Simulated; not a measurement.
# Cd2Au2, PBE: a self-consistent calculation at fixed positions

Program: an electronic-structure code (development build), plane waves with its own PAW datasets. The cell matches entry 1510072 of the Crystallography Open Database, at 1.002 times its volume per atom.

## Input

Lengths are in Å, energies in eV and positions fractional. Keys for the starting density, mixing and convergence are left out.

```yaml
crystal:
  lattice:
    - [4.768319, 0.0, 0.0]
    - [0.0, 3.156528, 0.0]
    - [0.0, 0.0, 4.868299]
  atoms:
    - { symbol: Cd, position: [0.25, 0.0, 0.312] }
    - { symbol: Cd, position: [0.75, 0.0, 0.688] }
    - { symbol: Au, position: [0.25, 0.5, 0.812] }
    - { symbol: Au, position: [0.75, 0.5, 0.188] }
kpoints:
  mp_grid: { grid: [4, 6, 4], shift: [0.5, 0.5, 0.5] }
magnetization:
  spin_polarized: false
scf:
  occupations: { method: fermi_dirac }
  lower_state_search: "off"
hamiltonian:
  pseudopotentials: { kind: paw }
  xc: pbe
basis:
  ecutwfc: 420
```

## Result

- Free energy: -42808.2955 eV per cell, -10702.0739 eV per atom (its zero depends on the PAW datasets)
- Energy extrapolated to zero smearing: -42808.2857 eV per cell
- Valence electrons: 78
- k-points at the start of the run: 12
- Spin: not polarised

Electrons near each atom are the smooth valence density's integral over a sphere (radii in Å: Cd 1.40, Au 1.40). The spheres may overlap, only waves up to 11 Å⁻¹ are summed, and the values aren't ionic charges.

| Atom | Electrons |
|---|---|
| Cd 1 | 18.81 |
| Cd 2 | 18.81 |
| Au 3 | 17.86 |
| Au 4 | 17.86 |

Long-wave Fourier components of the smooth valence density, as its integral over the cell times exp(-iG·r), in electrons:

| h k l | d, Å | Re | Im |
|---|---|---|---|
| 0 0 1 | 4.868 | -0.95 | 0.00 |
| 1 0 1 | 3.406 | -2.89 | 0.00 |
| 1 0 -1 | 3.406 | 2.89 | 0.00 |
| 0 1 0 | 3.156 | 3.33 | 0.00 |
| 0 1 1 | 2.648 | -17.1 | 0.00 |
| 0 1 -1 | 2.648 | -17.1 | 0.00 |
| 0 0 2 | 2.434 | -29.5 | 0.00 |
| 2 0 0 | 2.384 | -40.6 | 0.00 |
| 1 1 1 | 2.315 | -36.3 | 0.00 |
| 1 1 -1 | 2.315 | 36.3 | 0.00 |
| 1 -1 1 | 2.315 | -36.3 | 0.00 |
| 1 -1 -1 | 2.315 | 36.3 | 0.00 |
| 1 0 2 | 2.168 | 25.5 | 0.00 |
| 1 0 -2 | 2.168 | -25.5 | 0.00 |

This state isn't known to be the ground state.
